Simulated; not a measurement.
# H4Rb4Pd, a composed functional: a self-consistent calculation at fixed positions

Program: an electronic-structure code (development build), plane waves with its own PAW datasets. The system is an isolated atom, molecule or cluster in a periodic box.

## Input

Lengths are in Å, energies in eV and positions fractional. Keys for the starting density, mixing and convergence are left out.

```yaml
crystal:
  lattice:
    - [15.252253, 0.0, 0.0]
    - [0.0, 15.252253, 0.0]
    - [0.0, 0.0, 15.252253]
  atoms:
    - { symbol: H, position: [0.422712921, 0.422712921, 0.609778174] }
    - { symbol: Rb, position: [0.308979042, 0.5, 0.470536452] }
    - { symbol: Rb, position: [0.5, 0.308979042, 0.470536452] }
    - { symbol: H, position: [0.5, 0.5, 0.5] }
    - { symbol: Rb, position: [0.5, 0.691020958, 0.470536452] }
    - { symbol: Rb, position: [0.691020958, 0.5, 0.470536452] }
    - { symbol: Pd, position: [0.5, 0.5, 0.609778174], spin: 1 }
    - { symbol: H, position: [0.577287079, 0.577287079, 0.609778174] }
    - { symbol: H, position: [0.5, 0.5, 0.719556348] }
kpoints:
  mp_grid: { grid: [1, 1, 1], shift: [0.0, 0.0, 0.0] }
magnetization:
  spin_polarized: true
scf:
  occupations: { method: fermi_dirac }
hamiltonian:
  pseudopotentials: { kind: paw }
  xc: { exchange: slater, correlation: none }
basis:
  ecutwfc: 420
```

## Result

- Free energy: -19098.2931 eV per cell, -2122.0326 eV per atom (its zero depends on the PAW datasets)
- Energy extrapolated to zero smearing: -19098.2374 eV per cell
- Valence electrons: 58
- k-points at the start of the run: 1
- Spin: collinear
- Total spin moment of the cell: about 2.0 μB

Electrons near each atom are the smooth valence density's integral over a sphere (radii in Å: H 0.66, Rb 1.40, Pd 1.40). The spheres may overlap, only waves up to 11 Å⁻¹ are summed, and the values aren't ionic charges. The spin moments are the program's own, from other spheres that don't overlap.

| Atom | Electrons | Spin moment, μB |
|---|---|---|
| H 1 | 0.62 | 0.00 |
| Rb 2 | 7.40 | 0.01 |
| Rb 3 | 7.40 | 0.01 |
| H 4 | 0.64 | 0.01 |
| Rb 5 | 7.40 | 0.01 |
| Rb 6 | 7.40 | 0.01 |
| Pd 7 | 17.53 | 0.00 |
| H 8 | 0.62 | 0.00 |
| H 9 | 0.60 | 0.00 |

Long-wave Fourier components of the smooth valence density, as its integral over the cell times exp(-iG·r), in electrons:

| h k l | d, Å | Re | Im |
|---|---|---|---|
| 0 0 1 | 15.252 | -49.9 | 7.51 |
| 0 1 0 | 15.252 | -45.1 | 0.00 |
| 1 0 0 | 15.252 | -45.1 | 0.00 |
| 0 1 1 | 10.785 | 38.0 | -9.33 |
| 0 1 -1 | 10.785 | 38.0 | 9.33 |
| 1 0 1 | 10.785 | 38.0 | -9.33 |
| 1 0 -1 | 10.785 | 38.0 | 9.33 |
| 1 1 0 | 10.785 | 33.0 | 0.00 |
| 1 -1 0 | 10.785 | 33.7 | 0.00 |
| 1 1 1 | 8.806 | -26.8 | 10.6 |
| 1 1 -1 | 8.806 | -26.8 | -10.6 |
| 1 -1 1 | 8.806 | -27.3 | 11.3 |
| 1 -1 -1 | 8.806 | -27.3 | -11.3 |
| 0 0 2 | 7.626 | 31.7 | -7.83 |

This state isn't known to be the ground state.
